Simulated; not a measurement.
# MnO3La, LDA +U: a self-consistent calculation at fixed positions

Program: an electronic-structure code (development build), plane waves with its own PAW datasets. The cell is a known structure type with other elements put in, at an estimated volume. It was generated, and needn't be a real material.

## Input

Lengths are in Å, energies in eV and positions fractional. Keys for the starting density, mixing and convergence are left out.

```yaml
crystal:
  lattice:
    - [3.97858294, 0.0, 0.0]
    - [0.0, 3.97858294, 0.0]
    - [0.0, 0.0, 3.97858294]
  atoms:
    - { symbol: Mn, position: [0.0, 0.0, 0.0], spin: 4.0 }
    - { symbol: O, position: [0.5, 0.0, 0.0] }
    - { symbol: O, position: [0.0, 0.5, 0.0] }
    - { symbol: O, position: [0.0, 0.0, 0.5] }
    - { symbol: La, position: [0.5, 0.5, 0.5] }
kpoints:
  mp_grid: { grid: [5, 5, 5], shift: [0.5, 0.5, 0.5] }
magnetization:
  spin_polarized: true
scf:
  occupations: { method: fermi_dirac }
hamiltonian:
  pseudopotentials: { kind: paw }
  xc: lda
  hubbard:
    projectors: all-electron-ortho-atomic
    sites: [{ species: Mn, l: d, u_eff: 4.19 }]
basis:
  ecutwfc: 420
```

## Result

- Free energy: -11586.3788 eV per cell, -2317.2758 eV per atom (its zero depends on the PAW datasets)
- Energy extrapolated to zero smearing: -11586.3727 eV per cell
- Valence electrons: 44
- k-points at the start of the run: 10
- Spin: collinear
- Total spin moment of the cell: about 4.0 μB

Electrons near each atom are the smooth valence density's integral over a sphere (radii in Å: Mn 1.40, O 0.95, La 1.40). The spheres may overlap, only waves up to 11 Å⁻¹ are summed, and the values aren't ionic charges. The spin moments are the program's own, from other spheres that don't overlap.

| Atom | Electrons | Spin moment, μB |
|---|---|---|
| Mn 1 | 15.13 | 3.49 |
| O 2 | 5.65 | -0.03 |
| O 3 | 5.65 | -0.03 |
| O 4 | 5.65 | -0.03 |
| La 5 | 8.03 | 0.02 |

Eigenvalues of the Hubbard occupation matrices (spin up; spin down):

- Mn 1 3d: 0.78 0.78 0.99 0.99 0.99; 0.07 0.07 0.07 0.18 0.18

Long-wave Fourier components of the smooth valence density, as its integral over the cell times exp(-iG·r), in electrons:

| h k l | d, Å | Re | Im |
|---|---|---|---|
| 0 0 1 | 3.979 | 11.1 | 0.00 |
| 0 1 0 | 3.979 | 11.1 | 0.00 |
| 1 0 0 | 3.979 | 11.1 | 0.00 |
| 0 1 1 | 2.813 | 9.09 | 0.00 |
| 0 1 -1 | 2.813 | 9.09 | 0.00 |
| 1 0 1 | 2.813 | 9.09 | 0.00 |
| 1 0 -1 | 2.813 | 9.09 | 0.00 |
| 1 1 0 | 2.813 | 9.09 | 0.00 |
| 1 -1 0 | 2.813 | 9.09 | 0.00 |
| 1 1 1 | 2.297 | -4.47 | 0.00 |
| 1 1 -1 | 2.297 | -4.47 | 0.00 |
| 1 -1 1 | 2.297 | -4.47 | 0.00 |
| 1 -1 -1 | 2.297 | -4.47 | 0.00 |
| 0 0 2 | 1.989 | 17.7 | 0.00 |

This state isn't known to be the ground state.
